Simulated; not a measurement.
# GaEu2Ir, PBE: a self-consistent calculation at fixed positions

Program: an electronic-structure code (development build), plane waves with its own PAW datasets. The cell is a known structure type with other elements put in, then strained and with its atoms displaced. It was generated, and needn't be a real material.

## Input

Lengths are in Å, energies in eV and positions fractional. Keys for the starting density, mixing and convergence are left out.

```yaml
crystal:
  lattice:
    - [0.041197, 3.589474, 3.584085]
    - [3.54382, 0.035411, 3.589872]
    - [3.607199, 3.658638, -0.027967]
  atoms:
    - { symbol: Ga, position: [0.943127, 0.03009, 0.046559] }
    - { symbol: Eu, position: [0.20992, 0.287498, 0.282851] }
    - { symbol: Eu, position: [0.688779, 0.814839, 0.732412] }
    - { symbol: Ir, position: [0.561731, 0.512007, 0.435957] }
kpoints:
  mp_grid: { grid: [5, 5, 4], shift: [0.0, 0.5, 0.0] }
magnetization:
  spin_polarized: false
scf:
  occupations: { method: fermi_dirac }
  lower_state_search: "off"
hamiltonian:
  pseudopotentials: { kind: paw }
  xc: pbe
basis:
  ecutwfc: 420
```

## Result

- Free energy: -33240.1320 eV per cell, -8310.0330 eV per atom (its zero depends on the PAW datasets)
- Energy extrapolated to zero smearing: -33239.3760 eV per cell
- Valence electrons: 64
- k-points at the start of the run: 51
- Spin: not polarised

Electrons near each atom are the smooth valence density's integral over a sphere (radii in Å: Ga 1.40, Eu 1.40, Ir 1.40). The spheres may overlap, only waves up to 11 Å⁻¹ are summed, and the values aren't ionic charges.

| Atom | Electrons |
|---|---|
| Ga 1 | 11.98 |
| Eu 2 | 14.92 |
| Eu 3 | 14.84 |
| Ir 4 | 15.87 |

Long-wave Fourier components of the smooth valence density, as its integral over the cell times exp(-iG·r), in electrons:

| h k l | d, Å | Re | Im |
|---|---|---|---|
| 0 0 1 | 4.204 | -5.60 | -7.93 |
| 1 1 1 | 4.161 | 1.10 | -0.70 |
| 0 1 0 | 4.106 | -0.38 | -1.69 |
| 1 0 0 | 4.097 | -3.45 | 8.00 |
| 1 0 1 | 3.605 | 0.76 | -5.03 |
| 1 1 0 | 3.601 | -1.98 | -3.51 |
| 0 1 1 | 3.554 | -0.77 | 7.13 |
| 1 1 2 | 2.568 | 31.0 | -2.13 |
| 0 1 -1 | 2.559 | 30.8 | -7.22 |
| 1 0 -1 | 2.537 | 27.3 | 4.89 |
| 2 1 1 | 2.536 | 30.6 | 2.51 |
| 1 2 1 | 2.522 | 30.8 | -9.48 |
| 1 -1 0 | 2.495 | 27.1 | 11.1 |
| 1 0 2 | 2.195 | 6.09 | -3.13 |

This state isn't known to be the ground state.
